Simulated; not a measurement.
# YbBi2Co2, PBE: a self-consistent calculation at fixed positions

Program: an electronic-structure code (development build), plane waves with its own PAW datasets. The cell is a known structure type with other elements put in, then strained and with its atoms displaced. It was generated, and needn't be a real material.

## Input

Lengths are in Å, energies in eV and positions fractional. Keys for the starting density, mixing and convergence are left out.

```yaml
crystal:
  lattice:
    - [2.621256, 3.973408, 0.125046]
    - [-2.221791, 3.742776, 0.013033]
    - [0.181213, 0.128969, 7.428318]
  atoms:
    - { symbol: Yb, position: [0.955804, 0.038416, 0.003546] }
    - { symbol: Bi, position: [0.659994, 0.719496, 0.232717] }
    - { symbol: Bi, position: [0.27195, 0.382166, 0.787088] }
    - { symbol: Co, position: [0.686617, 0.649478, 0.668499] }
    - { symbol: Co, position: [0.374581, 0.2209, 0.366933] }
kpoints:
  mp_grid: { grid: [4, 5, 3], shift: [0.0, 0.5, 0.0] }
magnetization:
  spin_polarized: false
scf:
  occupations: { method: fermi_dirac }
  lower_state_search: "off"
hamiltonian:
  pseudopotentials: { kind: paw }
  xc: pbe
basis:
  ecutwfc: 420
```

## Result

- Free energy: -48836.5825 eV per cell, -9767.3165 eV per atom (its zero depends on the PAW datasets)
- Energy extrapolated to zero smearing: -48836.4182 eV per cell
- Valence electrons: 88
- k-points at the start of the run: 31
- Spin: not polarised

Electrons near each atom are the smooth valence density's integral over a sphere (radii in Å: Yb 1.40, Bi 1.40, Co 1.39). The spheres may overlap, only waves up to 11 Å⁻¹ are summed, and the values aren't ionic charges.

| Atom | Electrons |
|---|---|
| Yb 1 | 22.08 |
| Bi 2 | 13.10 |
| Bi 3 | 12.95 |
| Co 4 | 16.10 |
| Co 5 | 16.43 |

Long-wave Fourier components of the smooth valence density, as its integral over the cell times exp(-iG·r), in electrons:

| h k l | d, Å | Re | Im |
|---|---|---|---|
| 0 0 1 | 7.419 | 7.98 | 1.31 |
| 1 0 0 | 4.277 | -4.38 | 6.88 |
| 0 1 0 | 3.915 | 3.20 | -3.92 |
| 1 1 0 | 3.843 | -13.0 | -2.07 |
| 1 0 1 | 3.801 | 25.4 | 10.2 |
| 0 0 2 | 3.710 | -8.34 | 3.41 |
| 1 0 -1 | 3.616 | 26.6 | -1.98 |
| 0 1 -1 | 3.492 | 22.2 | 12.9 |
| 1 1 1 | 3.458 | 28.7 | 5.64 |
| 0 1 1 | 3.434 | 12.8 | -15.1 |
| 1 1 -1 | 3.369 | 23.8 | -1.13 |
| 1 0 2 | 2.886 | 47.1 | -5.08 |
| 1 0 -2 | 2.726 | 0.35 | 4.57 |
| 0 1 -2 | 2.720 | 1.12 | -15.5 |

This state isn't known to be the ground state.
